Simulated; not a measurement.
# Se2LuRb2TbS2, a composed functional: a self-consistent calculation at fixed positions

Program: an electronic-structure code (development build), plane waves with its own PAW datasets. The cell is a stack of two films. It was generated, and needn't be a real material.

## Input

Lengths are in Å, energies in eV and positions fractional. Keys for the starting density, mixing and convergence are left out.

```yaml
crystal:
  lattice:
    - [8.566822, 0.009233, 0.016006]
    - [-0.004402, -4.097514, -0.018567]
    - [0.013369, 0.032538, 7.143075]
  atoms:
    - { symbol: Se, position: [0.634756, 0.48678, 0.189585] }
    - { symbol: Se, position: [0.202561, 0.534321, 0.302228] }
    - { symbol: Lu, position: [0.396209, 0.929029, 0.202839] }
    - { symbol: Rb, position: [0.890373, 0.993936, 0.283728] }
    - { symbol: Tb, position: [0.138091, 0.839056, 0.655178] }
    - { symbol: S, position: [0.297846, 0.306825, 0.876507] }
    - { symbol: S, position: [0.881686, 0.835245, 0.857363] }
    - { symbol: Rb, position: [0.640774, 0.372514, 0.606997] }
kpoints:
  mp_grid: { grid: [2, 5, 3], shift: [0.5, 0.0, 0.5] }
magnetization:
  spin_polarized: true
scf:
  occupations: { method: fermi_dirac, width: 0.0185 }
hamiltonian:
  pseudopotentials: { kind: paw }
  xc:
    exchange: { pbe: { weight: 1.0, kappa: 0.831, mu: 0.2683 } }
    correlation: { pbe: { weight: 1.0, beta: 0.0561 } }
basis:
  ecutwfc: 420
```

## Result

- Free energy: -44240.3717 eV per cell, -5530.0465 eV per atom (its zero depends on the PAW datasets)
- Energy extrapolated to zero smearing: -44240.3712 eV per cell
- Valence electrons: 106
- k-points at the start of the run: 15
- Spin: collinear
- Total spin moment of the cell: about 6.0 μB

Electrons near each atom are the smooth valence density's integral over a sphere (radii in Å: Se 1.40, Lu 1.40, Rb 1.40, Tb 1.40, S 1.32). The spheres may overlap, only waves up to 11 Å⁻¹ are summed, and the values aren't ionic charges. The spin moments are the program's own, from other spheres that don't overlap.

| Atom | Electrons | Spin moment, μB |
|---|---|---|
| Se 1 | 15.10 | 0.01 |
| Se 2 | 15.24 | 0.00 |
| Lu 3 | 22.86 | 0.00 |
| Rb 4 | 7.53 | 0.00 |
| Tb 5 | 16.69 | 5.76 |
| S 6 | 5.25 | 0.00 |
| S 7 | 5.22 | 0.08 |
| Rb 8 | 7.49 | 0.00 |

Long-wave Fourier components of the smooth valence density, as its integral over the cell times exp(-iG·r), in electrons:

| h k l | d, Å | Re | Im |
|---|---|---|---|
| 1 0 0 | 8.567 | -9.40 | -20.9 |
| 0 0 1 | 7.143 | -2.21 | -30.6 |
| 1 0 1 | 5.496 | -16.0 | 28.8 |
| 1 0 -1 | 5.476 | -8.02 | -18.8 |
| 2 0 0 | 4.283 | -12.6 | -8.63 |
| 0 1 0 | 4.097 | 1.98 | 17.9 |
| 1 -1 0 | 3.699 | -10.5 | -18.6 |
| 1 1 0 | 3.693 | 18.1 | -2.37 |
| 2 0 1 | 3.679 | 18.4 | 17.9 |
| 2 0 -1 | 3.667 | -9.84 | 15.8 |
| 0 0 2 | 3.571 | -43.3 | -19.2 |
| 0 1 -1 | 3.568 | -0.21 | -8.28 |
| 0 1 1 | 3.540 | 5.11 | 2.71 |
| 1 0 2 | 3.301 | 8.60 | 26.3 |

This state isn't known to be the ground state. An open f shell has many self-consistent states, and a run often ends in a higher one.
